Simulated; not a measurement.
# Cl6GaRb2, PBE: a self-consistent calculation at fixed positions

Program: an electronic-structure code (development build), plane waves with its own PAW datasets. The cell is a known structure type with other elements put in, then strained and with its atoms displaced. It was generated, and needn't be a real material.

## Input

Lengths are in Å, energies in eV and positions fractional. Keys for the starting density, mixing and convergence are left out.

```yaml
crystal:
  lattice:
    - [0.137303, 5.002048, 5.152207]
    - [5.16873, 0.047561, 5.24195]
    - [5.174165, 5.097226, 0.042125]
  atoms:
    - { symbol: Cl, position: [0.768112, 0.214961, 0.254362] }
    - { symbol: Cl, position: [0.221448, 0.751204, 0.219062] }
    - { symbol: Cl, position: [0.223276, 0.728049, 0.776556] }
    - { symbol: Cl, position: [0.742766, 0.168672, 0.782651] }
    - { symbol: Cl, position: [0.269175, 0.241859, 0.759139] }
    - { symbol: Cl, position: [0.739748, 0.738543, 0.268552] }
    - { symbol: Ga, position: [0.539456, 0.510658, 0.481701] }
    - { symbol: Rb, position: [0.247308, 0.270371, 0.249323] }
    - { symbol: Rb, position: [0.751729, 0.754484, 0.772506] }
kpoints:
  mp_grid: { grid: [3, 3, 3], shift: [0.0, 0.5, 0.0] }
magnetization:
  spin_polarized: false
scf:
  occupations: { method: fermi_dirac }
  lower_state_search: "off"
hamiltonian:
  pseudopotentials: { kind: paw }
  xc: pbe
basis:
  ecutwfc: 420
```

## Result

- Free energy: -16805.0245 eV per cell, -1867.2249 eV per atom (its zero depends on the PAW datasets)
- Energy extrapolated to zero smearing: -16804.8960 eV per cell
- Valence electrons: 73
- k-points at the start of the run: 14
- Spin: not polarised

Electrons near each atom are the smooth valence density's integral over a sphere (radii in Å: Cl 1.28, Ga 1.40, Rb 1.40). The spheres may overlap, only waves up to 11 Å⁻¹ are summed, and the values aren't ionic charges.

| Atom | Electrons |
|---|---|
| Cl 1 | 6.08 |
| Cl 2 | 6.06 |
| Cl 3 | 6.10 |
| Cl 4 | 6.11 |
| Cl 5 | 6.06 |
| Cl 6 | 6.20 |
| Ga 7 | 11.62 |
| Rb 8 | 7.43 |
| Rb 9 | 7.44 |

Long-wave Fourier components of the smooth valence density, as its integral over the cell times exp(-iG·r), in electrons:

| h k l | d, Å | Re | Im |
|---|---|---|---|
| 1 1 1 | 5.976 | -12.8 | 2.27 |
| 0 0 1 | 5.913 | -7.45 | -1.36 |
| 0 1 0 | 5.900 | -8.75 | 1.58 |
| 1 0 0 | 5.765 | -9.44 | 2.85 |
| 1 1 0 | 5.175 | 7.44 | 3.42 |
| 0 1 1 | 5.100 | 8.81 | 3.98 |
| 1 0 1 | 5.024 | 9.22 | -3.78 |
| 1 2 1 | 3.680 | 9.23 | -2.61 |
| 1 1 2 | 3.631 | 11.4 | -7.30 |
| 0 1 -1 | 3.623 | 11.8 | -2.87 |
| 2 1 1 | 3.587 | 11.0 | -7.77 |
| 1 0 -1 | 3.586 | 10.6 | -3.32 |
| 1 -1 0 | 3.529 | 11.4 | 0.73 |
| 1 2 0 | 3.130 | -4.55 | 4.95 |

This state isn't known to be the ground state.
